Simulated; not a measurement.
# Sn2Lu2H2, r2SCAN: a self-consistent calculation at fixed positions

Program: an electronic-structure code (development build), plane waves with its own PAW datasets. The cell is a known structure type with other elements put in, at an estimated volume. It was generated, and needn't be a real material.

## Input

Lengths are in Å, energies in eV and positions fractional. Keys for the starting density, mixing and convergence are left out.

```yaml
crystal:
  lattice:
    - [4.355343, 0.0, 0.0]
    - [-2.177672, 3.77184, 0.0]
    - [0.0, 0.0, 6.795651]
  atoms:
    - { symbol: Sn, position: [0.3333, 0.6667, 0.279] }
    - { symbol: Sn, position: [0.6666, 0.3333, 0.779] }
    - { symbol: Lu, position: [0.0, 0.0, 0.0] }
    - { symbol: Lu, position: [0.0, 0.0, 0.5] }
    - { symbol: H, position: [0.3333, 0.6667, 0.685] }
    - { symbol: H, position: [0.6666, 0.3333, 0.185] }
kpoints:
  mp_grid: { grid: [5, 5, 3], shift: [0.0, 0.0, 0.5] }
magnetization:
  spin_polarized: false
scf:
  occupations: { method: fermi_dirac }
  lower_state_search: "off"
hamiltonian:
  pseudopotentials: { kind: paw }
  xc: r2scan
basis:
  ecutwfc: 500
```

## Result

- Free energy: -41595.7340 eV per cell, -6932.6223 eV per atom (its zero depends on the PAW datasets)
- Energy extrapolated to zero smearing: -41595.7103 eV per cell
- Valence electrons: 80
- k-points at the start of the run: 24
- Spin: not polarised

Electrons near each atom are the smooth valence density's integral over a sphere (radii in Å: Sn 1.40, Lu 1.40, H 0.66). The spheres may overlap, only waves up to 11 Å⁻¹ are summed, and the values aren't ionic charges.

| Atom | Electrons |
|---|---|
| Sn 1 | 12.45 |
| Sn 2 | 12.45 |
| Lu 3 | 22.88 |
| Lu 4 | 22.88 |
| H 5 | 0.49 |
| H 6 | 0.49 |

Long-wave Fourier components of the smooth valence density, as its integral over the cell times exp(-iG·r), in electrons:

| h k l | d, Å | Re | Im |
|---|---|---|---|
| 0 1 0 | 3.772 | 28.0 | 0.00 |
| 1 0 0 | 3.772 | 28.0 | 0.00 |
| 1 -1 0 | 3.772 | 28.0 | 0.00 |
| 0 0 2 | 3.398 | 18.6 | 5.43 |
| 0 1 1 | 3.298 | 14.0 | -3.27 |
| 0 1 -1 | 3.298 | -14.0 | -3.27 |
| 1 0 1 | 3.298 | -14.0 | 3.27 |
| 1 0 -1 | 3.298 | 14.0 | 3.28 |
| 1 -1 1 | 3.298 | 14.0 | -3.27 |
| 1 -1 -1 | 3.298 | -14.0 | -3.28 |
| 0 1 2 | 2.525 | 37.4 | -2.06 |
| 0 1 -2 | 2.525 | 37.4 | 2.06 |
| 1 0 2 | 2.525 | 37.4 | -2.05 |
| 1 0 -2 | 2.525 | 37.4 | 2.06 |

This state isn't known to be the ground state.
